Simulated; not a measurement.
# Pd2Te4, PBE: a self-consistent calculation at fixed positions

Program: an electronic-structure code (development build), plane waves with its own PAW datasets. The cell is disordered. It was generated, and needn't be a real material.

## Input

Lengths are in Å, energies in eV and positions fractional. Keys for the starting density, mixing and convergence are left out.

```yaml
crystal:
  lattice:
    - [6.34551, 1.413637, -0.314019]
    - [0.943001, 5.37088, 0.243]
    - [-0.197559, 0.375705, 4.748687]
  atoms:
    - { symbol: Pd, position: [0.33951, 0.922483, 0.255277] }
    - { symbol: Pd, position: [0.99262, 0.843211, 0.620093] }
    - { symbol: Te, position: [0.634524, 0.674542, 0.807491] }
    - { symbol: Te, position: [0.32121, 0.453327, 0.041432] }
    - { symbol: Te, position: [0.55119, 0.23393, 0.583594] }
    - { symbol: Te, position: [0.064054, 0.308436, 0.610221] }
kpoints:
  mp_grid: { grid: [3, 4, 4], shift: [0.5, 0.5, 0.5] }
magnetization:
  spin_polarized: false
scf:
  occupations: { method: fermi_dirac }
  lower_state_search: "off"
hamiltonian:
  pseudopotentials: { kind: paw }
  xc: pbe
basis:
  ecutwfc: 420
```

## Result

- Free energy: -41863.3778 eV per cell, -6977.2296 eV per atom (its zero depends on the PAW datasets)
- Energy extrapolated to zero smearing: -41863.3211 eV per cell
- Valence electrons: 100
- k-points at the start of the run: 24
- Spin: not polarised

Electrons near each atom are the smooth valence density's integral over a sphere (radii in Å: Pd 1.40, Te 1.40). The spheres may overlap, only waves up to 11 Å⁻¹ are summed, and the values aren't ionic charges.

| Atom | Electrons |
|---|---|
| Pd 1 | 17.11 |
| Pd 2 | 17.20 |
| Te 3 | 14.07 |
| Te 4 | 14.16 |
| Te 5 | 14.12 |
| Te 6 | 14.09 |

Long-wave Fourier components of the smooth valence density, as its integral over the cell times exp(-iG·r), in electrons:

| h k l | d, Å | Re | Im |
|---|---|---|---|
| 1 0 0 | 5.973 | -7.80 | -15.9 |
| 0 1 0 | 4.989 | 0.52 | 2.89 |
| 1 1 0 | 4.885 | -2.10 | 1.80 |
| 0 0 1 | 4.699 | -15.3 | 17.9 |
| 1 0 -1 | 3.940 | 5.71 | -18.9 |
| 0 1 1 | 3.718 | -14.9 | -1.39 |
| 1 0 1 | 3.487 | -35.0 | 5.43 |
| 1 1 1 | 3.471 | -9.93 | -6.04 |
| 1 1 -1 | 3.308 | 7.79 | -2.14 |
| 1 -1 0 | 3.253 | 9.31 | -5.42 |
| 0 1 -1 | 3.185 | -14.6 | 17.9 |
| 2 1 0 | 3.167 | -0.83 | 3.68 |
| 2 0 0 | 2.987 | 13.6 | -2.66 |
| 1 -1 -1 | 2.914 | 8.90 | -5.19 |

This state isn't known to be the ground state.
